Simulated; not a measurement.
# Bi2CO5, r2SCAN: a self-consistent calculation at fixed positions

Program: an electronic-structure code (development build), plane waves with its own PAW datasets. The cell is strained, with displaced atoms. It was generated, and needn't be a real material.

## Input

Lengths are in Å, energies in eV and positions fractional. Keys for the starting density, mixing and convergence are left out.

```yaml
crystal:
  lattice:
    - [0.069504, 3.967676, 0.046804]
    - [3.915499, 0.069558, 0.00718]
    - [1.9798, 1.935753, -6.774389]
  atoms:
    - { symbol: Bi, position: [0.997638, 0.002488, 0.003489] }
    - { symbol: Bi, position: [0.662717, 0.684735, 0.630646] }
    - { symbol: C, position: [0.329674, 0.344435, 0.334787] }
    - { symbol: O, position: [0.595025, 0.094931, 0.788062] }
    - { symbol: O, position: [0.111153, 0.597029, 0.791582] }
    - { symbol: O, position: [0.567153, 0.291862, 0.394147] }
    - { symbol: O, position: [0.020057, 0.316885, 0.389994] }
    - { symbol: O, position: [0.44857, 0.440519, 0.115819] }
kpoints:
  mp_grid: { grid: [5, 5, 3], shift: [0.5, 0.0, 0.5] }
magnetization:
  spin_polarized: false
scf:
  occupations: { method: fermi_dirac, width: 0.0421 }
  lower_state_search: "off"
hamiltonian:
  pseudopotentials: { kind: paw }
  xc: r2scan
basis:
  ecutwfc: 500
```

## Result

- Free energy: -27910.4944 eV per cell, -3488.8118 eV per atom (its zero depends on the PAW datasets)
- Energy extrapolated to zero smearing: -27910.4944 eV per cell
- Valence electrons: 64
- k-points at the start of the run: 38
- Spin: not polarised

Electrons near each atom are the smooth valence density's integral over a sphere (radii in Å: Bi 1.40, C 1.06, O 0.95). The spheres may overlap, only waves up to 11 Å⁻¹ are summed, and the values aren't ionic charges.

| Atom | Electrons |
|---|---|
| Bi 1 | 12.39 |
| Bi 2 | 12.69 |
| C 3 | 6.62 |
| O 4 | 5.69 |
| O 5 | 5.68 |
| O 6 | 6.31 |
| O 7 | 6.18 |
| O 8 | 5.72 |

Long-wave Fourier components of the smooth valence density, as the integral over the cell of the density times exp(-iG·r), in electrons:

| h k l | d, Å | Re | Im |
|---|---|---|---|
| 0 0 1 | 6.800 | 0.54 | 6.26 |
| 1 0 0 | 3.831 | -1.35 | 5.63 |
| 1 0 1 | 3.782 | 2.00 | -7.19 |
| 0 1 0 | 3.764 | -3.81 | -4.83 |
| 0 1 1 | 3.758 | -3.62 | 4.65 |
| 0 0 2 | 3.400 | 1.33 | 1.97 |
| 1 0 -1 | 3.020 | 14.0 | -5.74 |
| 0 1 -1 | 2.967 | 22.6 | -1.98 |
| 0 1 2 | 2.958 | 22.2 | 1.10 |
| 1 0 2 | 2.950 | 13.8 | 8.35 |
| 1 1 1 | 2.836 | 11.6 | -0.04 |
| 1 -1 0 | 2.738 | 9.79 | 1.38 |
| 1 1 0 | 2.635 | 2.95 | 6.19 |
| 1 1 2 | 2.599 | 2.45 | -7.83 |

This state isn't known to be the ground state.
